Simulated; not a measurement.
# Bi2O4BrEr, r2SCAN: a self-consistent calculation at fixed positions

Program: an electronic-structure code (development build), plane waves with its own PAW datasets. The cell is a known structure type with other elements put in, at an estimated volume. It was generated, and needn't be a real material.

## Input

Lengths are in Å, energies in eV and positions fractional. Keys for the starting density, mixing and convergence are left out.

```yaml
crystal:
  lattice:
    - [3.909505, 0.0, 0.0]
    - [0.0, 3.909505, 0.0]
    - [0.0, 0.0, 8.999588]
  atoms:
    - { symbol: Bi, position: [0.5, 0.5, 0.7176] }
    - { symbol: Bi, position: [0.5, 0.5, 0.2824] }
    - { symbol: O, position: [0.5, 0.0, 0.843] }
    - { symbol: O, position: [0.0, 0.5, 0.843] }
    - { symbol: O, position: [0.5, 0.0, 0.157] }
    - { symbol: O, position: [0.0, 0.5, 0.157] }
    - { symbol: Br, position: [0.0, 0.0, 0.5] }
    - { symbol: Er, position: [0.0, 0.0, 0.0] }
kpoints:
  mp_grid: { grid: [5, 5, 2], shift: [0.0, 0.0, 0.0] }
magnetization:
  spin_polarized: false
scf:
  occupations: { method: fermi_dirac, width: 0.0203 }
  lower_state_search: standard
hamiltonian:
  pseudopotentials: { kind: paw }
  xc: r2scan
total_charge: 1
basis:
  ecutwfc: 500
```

## Result

- Free energy: -42000.6628 eV per cell, -5250.0828 eV per atom (its zero depends on the PAW datasets)
- Energy extrapolated to zero smearing: -42000.6513 eV per cell
- Valence electrons: 82
- k-points at the start of the run: 26 (the crystal's symmetry wasn't imposed)
- Spin: not polarised

Electrons near each atom are the smooth valence density's integral over a sphere (radii in Å: Bi 1.40, O 0.95, Br 1.40, Er 1.40). The spheres may overlap, only waves up to 11 Å⁻¹ are summed, and the values aren't ionic charges.

| Atom | Electrons |
|---|---|
| Bi 1 | 12.58 |
| Bi 2 | 12.58 |
| O 3 | 5.64 |
| O 4 | 5.63 |
| O 5 | 5.64 |
| O 6 | 5.63 |
| Br 7 | 6.01 |
| Er 8 | 19.74 |

Long-wave Fourier components of the smooth valence density, as its integral over the cell times exp(-iG·r), in electrons:

| h k l | d, Å | Re | Im |
|---|---|---|---|
| 0 0 1 | 9.000 | 21.6 | 0.00 |
| 0 0 2 | 4.500 | -5.69 | 0.00 |
| 0 1 0 | 3.909 | 1.32 | 0.00 |
| 1 0 0 | 3.909 | 1.30 | 0.00 |
| 0 1 1 | 3.586 | 16.0 | 0.00 |
| 0 1 -1 | 3.586 | 16.0 | 0.00 |
| 1 0 1 | 3.586 | 16.0 | 0.00 |
| 1 0 -1 | 3.586 | 16.0 | 0.00 |
| 0 0 3 | 3.000 | 2.85 | 0.00 |
| 0 1 2 | 2.951 | 31.1 | 0.00 |
| 0 1 -2 | 2.951 | 31.1 | 0.00 |
| 1 0 2 | 2.951 | 31.1 | 0.00 |
| 1 0 -2 | 2.951 | 31.1 | 0.00 |
| 1 1 0 | 2.764 | 13.3 | 0.00 |

This state isn't known to be the ground state.
